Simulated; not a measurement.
# Ge2La2Se2, a composed functional +U: a self-consistent calculation at fixed positions

Program: an electronic-structure code (development build), plane waves with its own PAW datasets. The cell is a known structure type with other elements put in, at an estimated volume. It was generated, and needn't be a real material.

## Input

Lengths are in Å, energies in eV and positions fractional. Keys for the starting density, mixing and convergence are left out.

```yaml
crystal:
  lattice:
    - [0.0, 4.107315, 0.0]
    - [4.107315, 0.0, 0.0]
    - [2.053657, 2.053657, -8.931176]
  atoms:
    - { symbol: Ge, position: [0.5, 0.0, 0.0] }
    - { symbol: Ge, position: [0.0, 0.5, 0.0] }
    - { symbol: La, position: [0.1394, 0.1394, 0.7212] }
    - { symbol: La, position: [0.8606, 0.8606, 0.2788] }
    - { symbol: Se, position: [0.3113, 0.3113, 0.3774] }
    - { symbol: Se, position: [0.6887, 0.6887, 0.6226] }
kpoints:
  mp_grid: { grid: [5, 5, 2], shift: [0.5, 0.5, 0.5] }
magnetization:
  spin_polarized: false
scf:
  occupations: { method: fermi_dirac }
  lower_state_search: "off"
hamiltonian:
  pseudopotentials: { kind: paw }
  xc: { exchange: r2scan, correlation: pbesol }
  hubbard:
    projectors: all-electron-ortho-atomic
    sites: [{ species: La, l: d, u_eff: 6.11 }]
basis:
  ecutwfc: 500
```

## Result

- Free energy: -32134.3239 eV per cell, -5355.7207 eV per atom (its zero depends on the PAW datasets)
- Energy extrapolated to zero smearing: -32134.2832 eV per cell
- Valence electrons: 82
- k-points at the start of the run: 15
- Spin: not polarised

Electrons near each atom are the smooth valence density's integral over a sphere (radii in Å: Ge 1.40, La 1.40, Se 1.40). The spheres may overlap, only waves up to 11 Å⁻¹ are summed, and the values aren't ionic charges.

| Atom | Electrons |
|---|---|
| Ge 1 | 12.84 |
| Ge 2 | 12.84 |
| La 3 | 8.12 |
| La 4 | 8.12 |
| Se 5 | 15.32 |
| Se 6 | 15.32 |

Eigenvalues of the Hubbard occupation matrices (for one spin):

- La 3 5d: 0.08 0.15 0.15 0.16 0.18
- La 4 5d: 0.08 0.15 0.15 0.16 0.18

Long-wave Fourier components of the smooth valence density, as its integral over the cell times exp(-iG·r), in electrons:

| h k l | d, Å | Re | Im |
|---|---|---|---|
| 0 0 1 | 8.931 | 1.25 | 0.00 |
| 0 0 2 | 4.466 | 11.9 | 0.00 |
| 0 1 0 | 4.003 | -2.23 | 0.00 |
| 0 1 1 | 4.003 | -2.23 | 0.00 |
| 1 0 0 | 4.003 | -2.23 | 0.00 |
| 1 0 1 | 4.003 | -2.23 | 0.00 |
| 0 1 2 | 3.381 | 13.5 | 0.00 |
| 0 1 -1 | 3.381 | 13.5 | 0.00 |
| 1 0 2 | 3.381 | 13.5 | 0.00 |
| 1 0 -1 | 3.381 | 13.5 | 0.00 |
| 0 0 3 | 2.977 | 37.9 | 0.00 |
| 1 -1 0 | 2.904 | 10.1 | 0.00 |
| 1 1 1 | 2.904 | 10.1 | 0.00 |
| 1 1 2 | 2.762 | -34.6 | 0.00 |

This state isn't known to be the ground state.
